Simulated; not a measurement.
# Sr2H2Br2Sc2Au2Si2, a composed functional: a self-consistent calculation at fixed positions

Program: an electronic-structure code (development build), plane waves with its own PAW datasets. The cell is a stack of two films. It was generated, and needn't be a real material.

## Input

Lengths are in Å, energies in eV and positions fractional. Keys for the starting density, mixing and convergence are left out.

```yaml
crystal:
  lattice:
    - [4.045566, -0.044955, 0.022104]
    - [-0.074834, 6.880045, -0.07859]
    - [0.045938, -0.098115, 8.539066]
  atoms:
    - { symbol: Sr, position: [0.570183, 0.517221, 0.386214] }
    - { symbol: Sr, position: [0.081644, 0.22927, 0.13575] }
    - { symbol: H, position: [0.116219, 0.396176, 0.390832] }
    - { symbol: H, position: [0.610417, 0.392936, 0.109983] }
    - { symbol: Br, position: [0.565909, 0.069707, 0.382451] }
    - { symbol: Br, position: [0.094499, 0.702654, 0.134982] }
    - { symbol: Sc, position: [0.315201, 0.328811, 0.759908] }
    - { symbol: Au, position: [0.828233, 0.072826, 0.627769] }
    - { symbol: Au, position: [0.821338, 0.610932, 0.623303] }
    - { symbol: Sc, position: [0.286938, 0.860211, 0.772731] }
    - { symbol: Si, position: [0.818262, 0.114071, 0.919753] }
    - { symbol: Si, position: [0.843765, 0.571499, 0.88865] }
kpoints:
  mp_grid: { grid: [5, 3, 2], shift: [0.0, 0.5, 0.5] }
magnetization:
  spin_polarized: false
scf:
  occupations: { method: fermi_dirac, width: 0.0414 }
  lower_state_search: "off"
hamiltonian:
  pseudopotentials: { kind: paw }
  xc: { exchange: b88, correlation: lda }
basis:
  ecutwfc: 420
```

## Result

- Free energy: -45101.8542 eV per cell, -3758.4879 eV per atom (its zero depends on the PAW datasets)
- Energy extrapolated to zero smearing: -45101.8288 eV per cell
- Valence electrons: 104
- k-points at the start of the run: 15
- Spin: not polarised

Electrons near each atom are the smooth valence density's integral over a sphere (radii in Å: Sr 1.40, H 0.66, Br 1.40, Sc 1.40, Au 1.40, Si 1.40). The spheres may overlap, only waves up to 11 Å⁻¹ are summed, and the values aren't ionic charges.

| Atom | Electrons |
|---|---|
| Sr 1 | 8.44 |
| Sr 2 | 8.37 |
| H 3 | 0.73 |
| H 4 | 0.69 |
| Br 5 | 6.32 |
| Br 6 | 6.19 |
| Sc 7 | 9.57 |
| Au 8 | 18.12 |
| Au 9 | 18.25 |
| Sc 10 | 9.54 |
| Si 11 | 3.61 |
| Si 12 | 3.47 |

Long-wave Fourier components of the smooth valence density, as its integral over the cell times exp(-iG·r), in electrons:

| h k l | d, Å | Re | Im |
|---|---|---|---|
| 0 0 1 | 8.537 | -18.7 | 26.5 |
| 0 1 0 | 6.878 | -1.82 | -3.76 |
| 0 1 -1 | 5.416 | 5.56 | -8.84 |
| 0 1 1 | 5.297 | -3.44 | 2.46 |
| 0 0 2 | 4.269 | -14.3 | -22.1 |
| 1 0 0 | 4.045 | 9.72 | 13.4 |
| 1 0 1 | 3.670 | -3.18 | -16.6 |
| 0 1 -2 | 3.664 | -3.34 | 3.92 |
| 1 0 -1 | 3.640 | 9.30 | -26.3 |
| 0 1 2 | 3.590 | -0.40 | -2.07 |
| 1 -1 0 | 3.520 | 5.81 | -1.86 |
| 1 1 0 | 3.454 | 0.02 | 0.30 |
| 0 2 0 | 3.439 | 6.10 | -18.9 |
| 1 -1 1 | 3.278 | -1.59 | 2.85 |

This state isn't known to be the ground state.
